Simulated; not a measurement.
# Hf10Ga6, PBE: a self-consistent calculation at fixed positions

Program: an electronic-structure code (development build), plane waves with its own PAW datasets. The cell is strained, with displaced atoms. It was generated, and needn't be a real material.

## Input

Lengths are in Å, energies in eV and positions fractional. Keys for the starting density, mixing and convergence are left out.

```yaml
crystal:
  lattice:
    - [4.131542, 7.128292, -0.020792]
    - [-4.104407, 7.112626, 0.016478]
    - [-0.026574, -0.001776, 5.876249]
  atoms:
    - { symbol: Hf, position: [0.340759, 0.324607, 0.011267] }
    - { symbol: Hf, position: [0.667487, 0.647599, 0.519565] }
    - { symbol: Hf, position: [0.688089, 0.665805, 0.976882] }
    - { symbol: Hf, position: [0.345565, 0.315273, 0.513632] }
    - { symbol: Ga, position: [0.606306, 0.384151, 0.243275] }
    - { symbol: Ga, position: [0.604939, 0.990611, 0.725814] }
    - { symbol: Ga, position: [0.000393, 0.623534, 0.218888] }
    - { symbol: Ga, position: [0.38451, 0.60264, 0.727585] }
    - { symbol: Ga, position: [0.383652, 0.997345, 0.252148] }
    - { symbol: Ga, position: [0.989492, 0.403029, 0.756593] }
    - { symbol: Hf, position: [0.262776, 0.742504, 0.24357] }
    - { symbol: Hf, position: [0.255284, 0.990232, 0.809972] }
    - { symbol: Hf, position: [0.00376, 0.236882, 0.264237] }
    - { symbol: Hf, position: [0.757005, 0.228956, 0.737754] }
    - { symbol: Hf, position: [0.729342, 0.016526, 0.263423] }
    - { symbol: Hf, position: [0.999957, 0.768509, 0.756642] }
kpoints:
  mp_grid: { grid: [3, 3, 3], shift: [0.5, 0.0, 0.5] }
magnetization:
  spin_polarized: false
scf:
  occupations: { method: fermi_dirac }
  lower_state_search: "off"
hamiltonian:
  pseudopotentials: { kind: paw }
  xc: pbe
basis:
  ecutwfc: 420
```

## Result

- Free energy: -179916.7871 eV per cell, -11244.7992 eV per atom (its zero depends on the PAW datasets)
- Energy extrapolated to zero smearing: -179916.5542 eV per cell
- Valence electrons: 338
- k-points at the start of the run: 14
- Spin: not polarised

Electrons near each atom are the smooth valence density's integral over a sphere (radii in Å: Hf 1.40, Ga 1.40). The spheres may overlap, only waves up to 11 Å⁻¹ are summed, and the values aren't ionic charges.

| Atom | Electrons |
|---|---|
| Hf 1 | 23.94 |
| Hf 2 | 23.96 |
| Hf 3 | 24.01 |
| Hf 4 | 23.95 |
| Ga 5 | 12.27 |
| Ga 6 | 12.34 |
| Ga 7 | 12.18 |
| Ga 8 | 12.24 |
| Ga 9 | 12.30 |
| Ga 10 | 12.23 |
| Hf 11 | 23.77 |
| Hf 12 | 23.75 |
| Hf 13 | 23.72 |
| Hf 14 | 23.75 |
| Hf 15 | 23.78 |
| Hf 16 | 23.74 |

Long-wave Fourier components of the smooth valence density, as its integral over the cell times exp(-iG·r), in electrons:

| h k l | d, Å | Re | Im |
|---|---|---|---|
| 1 0 0 | 7.141 | -17.2 | 1.91 |
| 1 1 0 | 7.120 | -9.69 | 2.38 |
| 0 1 0 | 7.118 | -5.40 | -2.71 |
| 0 0 1 | 5.876 | 4.24 | 4.99 |
| 1 0 -1 | 4.556 | 14.4 | -13.4 |
| 0 1 1 | 4.548 | -4.47 | 5.75 |
| 1 1 -1 | 4.533 | -7.26 | -0.95 |
| 1 1 1 | 4.531 | -4.53 | -6.62 |
| 1 0 1 | 4.519 | -1.14 | -8.55 |
| 0 1 -1 | 4.515 | 12.2 | 9.59 |
| 2 1 0 | 4.120 | 13.4 | -8.70 |
| 1 -1 0 | 4.118 | 10.2 | -7.66 |
| 1 2 0 | 4.106 | 18.8 | 4.86 |
| 2 0 0 | 3.571 | -49.1 | 7.33 |

This state isn't known to be the ground state.
